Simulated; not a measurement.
# C6Al4Zr3, a composed functional: a self-consistent calculation at fixed positions

Program: an electronic-structure code (development build), plane waves with its own PAW datasets. The cell is strained, with displaced atoms. It was generated, and needn't be a real material.

## Input

Lengths are in Å, energies in eV and positions fractional. Keys for the starting density, mixing and convergence are left out.

```yaml
crystal:
  lattice:
    - [1.609957, 2.819537, 0.009178]
    - [-1.622159, 2.826582, 0.010343]
    - [-0.001664, -1.826588, 15.830532]
  atoms:
    - { symbol: C, position: [0.017029, 0.98482, 0.998574] }
    - { symbol: Al, position: [0.522631, 0.508243, 0.614667] }
    - { symbol: C, position: [0.424768, 0.407455, 0.168865] }
    - { symbol: Zr, position: [0.908193, 0.939968, 0.744955] }
    - { symbol: C, position: [0.196026, 0.219899, 0.660162] }
    - { symbol: Al, position: [0.413626, 0.45667, 0.340848] }
    - { symbol: C, position: [0.619617, 0.598472, 0.828842] }
    - { symbol: C, position: [0.487052, 0.534028, 0.493078] }
    - { symbol: Al, position: [0.115267, 0.067235, 0.220664] }
    - { symbol: C, position: [0.136904, 0.094904, 0.33966] }
    - { symbol: Al, position: [0.142665, 0.148845, 0.460623] }
    - { symbol: Zr, position: [0.337836, 0.28545, 0.920529] }
    - { symbol: Zr, position: [0.726175, 0.688886, 0.074284] }
kpoints:
  mp_grid: { grid: [6, 6, 2], shift: [0.0, 0.0, 0.0] }
magnetization:
  spin_polarized: false
scf:
  occupations: { method: fermi_dirac }
  lower_state_search: "off"
hamiltonian:
  pseudopotentials: { kind: paw }
  xc: { exchange: rpbe, correlation: pbe }
basis:
  ecutwfc: 420
```

## Result

- Free energy: -16249.8034 eV per cell, -1249.9849 eV per atom (its zero depends on the PAW datasets)
- Energy extrapolated to zero smearing: -16249.7771 eV per cell
- Valence electrons: 72
- k-points at the start of the run: 40
- Spin: not polarised

Electrons near each atom are the smooth valence density's integral over a sphere (radii in Å: C 1.06, Al 1.40, Zr 1.40). The spheres may overlap, only waves up to 11 Å⁻¹ are summed, and the values aren't ionic charges.

| Atom | Electrons |
|---|---|
| C 1 | 4.08 |
| Al 2 | 3.17 |
| C 3 | 3.97 |
| Zr 4 | 10.51 |
| C 5 | 4.08 |
| Al 6 | 3.47 |
| C 7 | 3.86 |
| C 8 | 4.09 |
| Al 9 | 3.18 |
| C 10 | 4.41 |
| Al 11 | 3.41 |
| Zr 12 | 10.48 |
| Zr 13 | 10.50 |

Long-wave Fourier components of the smooth valence density, as its integral over the cell times exp(-iG·r), in electrons:

| h k l | d, Å | Re | Im |
|---|---|---|---|
| 0 0 1 | 15.837 | 13.9 | 7.86 |
| 0 0 2 | 7.918 | 0.97 | 0.18 |
| 0 0 3 | 5.279 | 3.58 | -8.13 |
| 0 0 4 | 3.959 | 1.49 | 1.71 |
| 0 0 5 | 3.167 | -8.47 | 4.65 |
| 1 1 -1 | 2.817 | -1.34 | 2.44 |
| 0 1 0 | 2.806 | 0.32 | -1.69 |
| 1 1 0 | 2.806 | -0.24 | 0.82 |
| 1 0 0 | 2.795 | -0.72 | -0.97 |
| 0 1 -1 | 2.789 | -2.34 | -2.18 |
| 1 0 -1 | 2.780 | -0.69 | 0.23 |
| 1 1 -2 | 2.742 | -3.06 | -4.41 |
| 0 1 1 | 2.737 | -0.21 | 5.50 |
| 1 0 1 | 2.727 | -2.28 | 6.12 |

This state isn't known to be the ground state.
